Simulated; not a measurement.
# Yb2Mg4, PBE: a self-consistent calculation at fixed positions

Program: an electronic-structure code (development build), plane waves with its own PAW datasets. The cell is a known structure type with other elements put in, then strained and with its atoms displaced. It was generated, and needn't be a real material.

## Input

Lengths are in Å, energies in eV and positions fractional. Keys for the starting density, mixing and convergence are left out.

```yaml
crystal:
  lattice:
    - [0.01817, 3.821857, 3.777622]
    - [3.921704, 0.036692, 3.7591]
    - [3.948704, 3.830335, 0.009692]
  atoms:
    - { symbol: Yb, position: [0.002234, 0.00554, 0.998421] }
    - { symbol: Yb, position: [0.251291, 0.250008, 0.256106] }
    - { symbol: Mg, position: [0.625107, 0.629629, 0.621732] }
    - { symbol: Mg, position: [0.118406, 0.632181, 0.628734] }
    - { symbol: Mg, position: [0.628856, 0.623302, 0.13391] }
    - { symbol: Mg, position: [0.632541, 0.12206, 0.617563] }
kpoints:
  mp_grid: { grid: [4, 4, 4], shift: [0.0, 0.0, 0.0] }
magnetization:
  spin_polarized: false
scf:
  occupations: { method: methfessel_paxton, width: 0.0305 }
  lower_state_search: "off"
hamiltonian:
  pseudopotentials: { kind: paw }
  xc: pbe
basis:
  ecutwfc: 420
```

## Result

- Free energy: -35283.0309 eV per cell, -5880.5051 eV per atom (its zero depends on the PAW datasets)
- Energy extrapolated to zero smearing: -35283.0307 eV per cell
- Valence electrons: 88
- k-points at the start of the run: 36
- Spin: not polarised

Electrons near each atom are the smooth valence density's integral over a sphere (radii in Å: Yb 1.40, Mg 1.40). The spheres may overlap, only waves up to 11 Å⁻¹ are summed, and the values aren't ionic charges.

| Atom | Electrons |
|---|---|
| Yb 1 | 22.22 |
| Yb 2 | 22.22 |
| Mg 3 | 9.35 |
| Mg 4 | 9.35 |
| Mg 5 | 9.35 |
| Mg 6 | 9.35 |

Long-wave Fourier components of the smooth valence density, as its integral over the cell times exp(-iG·r), in electrons:

| h k l | d, Å | Re | Im |
|---|---|---|---|
| 1 1 1 | 4.448 | 8.47 | 7.60 |
| 0 0 1 | 4.432 | 6.60 | -8.33 |
| 1 0 0 | 4.421 | 8.46 | -7.55 |
| 0 1 0 | 4.392 | 8.40 | -8.13 |
| 0 1 1 | 3.926 | -0.77 | 0.25 |
| 1 0 1 | 3.808 | 0.67 | 0.76 |
| 1 1 0 | 3.763 | -0.11 | -0.75 |
| 1 1 2 | 2.749 | 31.0 | -0.89 |
| 1 0 -1 | 2.720 | 30.8 | -1.34 |
| 1 -1 0 | 2.717 | 30.8 | 0.01 |
| 1 2 1 | 2.714 | 30.7 | -2.72 |
| 2 1 1 | 2.687 | 30.5 | -2.50 |
| 0 1 -1 | 2.667 | 30.4 | -0.83 |
| 1 2 2 | 2.359 | 21.8 | -23.4 |

This state isn't known to be the ground state.
